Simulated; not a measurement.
# O4Ti2La, r2SCAN: a self-consistent calculation at fixed positions

Program: an electronic-structure code (development build), plane waves with its own PAW datasets. The cell is a stack of two films. It was generated, and needn't be a real material.

## Input

Lengths are in Å, energies in eV and positions fractional. Keys for the starting density, mixing and convergence are left out.

```yaml
crystal:
  lattice:
    - [3.486339, 0.099345, -0.037758]
    - [-0.102299, -3.522417, -0.004251]
    - [-0.08191, 0.008955, 7.314172]
  atoms:
    - { symbol: O, position: [0.014966, 0.864855, 0.477392] }
    - { symbol: O, position: [0.530154, 0.872296, 0.164916] }
    - { symbol: O, position: [0.530536, 0.360316, 0.489032] }
    - { symbol: Ti, position: [0.515388, 0.846633, 0.484931], spin: 1.0 }
    - { symbol: La, position: [0.045536, 0.358925, 0.15667] }
    - { symbol: Ti, position: [0.522676, 0.771414, 0.870175], spin: 1.0 }
    - { symbol: O, position: [0.052858, 0.256185, 0.784553] }
kpoints:
  mp_grid: { grid: [5, 5, 3], shift: [0.0, 0.5, 0.5] }
magnetization:
  spin_polarized: true
scf:
  occupations: { method: fermi_dirac }
hamiltonian:
  pseudopotentials: { kind: paw }
  xc: r2scan
basis:
  ecutwfc: 500
```

## Result

- Free energy: -13552.3200 eV per cell, -1936.0457 eV per atom (its zero depends on the PAW datasets)
- Energy extrapolated to zero smearing: -13552.2850 eV per cell
- Valence electrons: 59
- k-points at the start of the run: 38
- Spin: collinear
- Total spin moment of the cell: about 2.6 μB

Electrons near each atom are the smooth valence density's integral over a sphere (radii in Å: O 0.95, Ti 1.40, La 1.40). The spheres may overlap, only waves up to 11 Å⁻¹ are summed, and the values aren't ionic charges. The spin moments are the program's own, from other spheres that don't overlap.

| Atom | Electrons | Spin moment, μB |
|---|---|---|
| O 1 | 5.94 | 0.00 |
| O 2 | 5.76 | 0.03 |
| O 3 | 5.91 | 0.00 |
| Ti 4 | 13.34 | 0.13 |
| La 5 | 8.34 | 0.10 |
| Ti 6 | 10.67 | 1.28 |
| O 7 | 5.48 | -0.06 |

Long-wave Fourier components of the smooth valence density, as its integral over the cell times exp(-iG·r), in electrons:

| h k l | d, Å | Re | Im |
|---|---|---|---|
| 0 0 1 | 7.313 | -5.71 | -1.15 |
| 0 0 2 | 3.656 | 8.60 | 4.68 |
| 0 1 0 | 3.518 | 5.72 | 9.19 |
| 1 0 0 | 3.481 | -11.1 | 0.27 |
| 0 1 -1 | 3.175 | -3.56 | -1.45 |
| 1 0 -1 | 3.171 | 2.63 | -0.67 |
| 0 1 1 | 3.166 | -3.55 | -2.53 |
| 1 0 1 | 3.117 | 3.58 | -1.24 |
| 1 0 -2 | 2.550 | -7.85 | 6.52 |
| 1 -1 0 | 2.549 | -0.88 | 14.9 |
| 0 1 -2 | 2.539 | 8.47 | 6.45 |
| 0 1 2 | 2.531 | -2.70 | 8.68 |
| 1 0 2 | 2.494 | -8.73 | -2.28 |
| 0 0 3 | 2.438 | -26.6 | -3.91 |

This state isn't known to be the ground state.
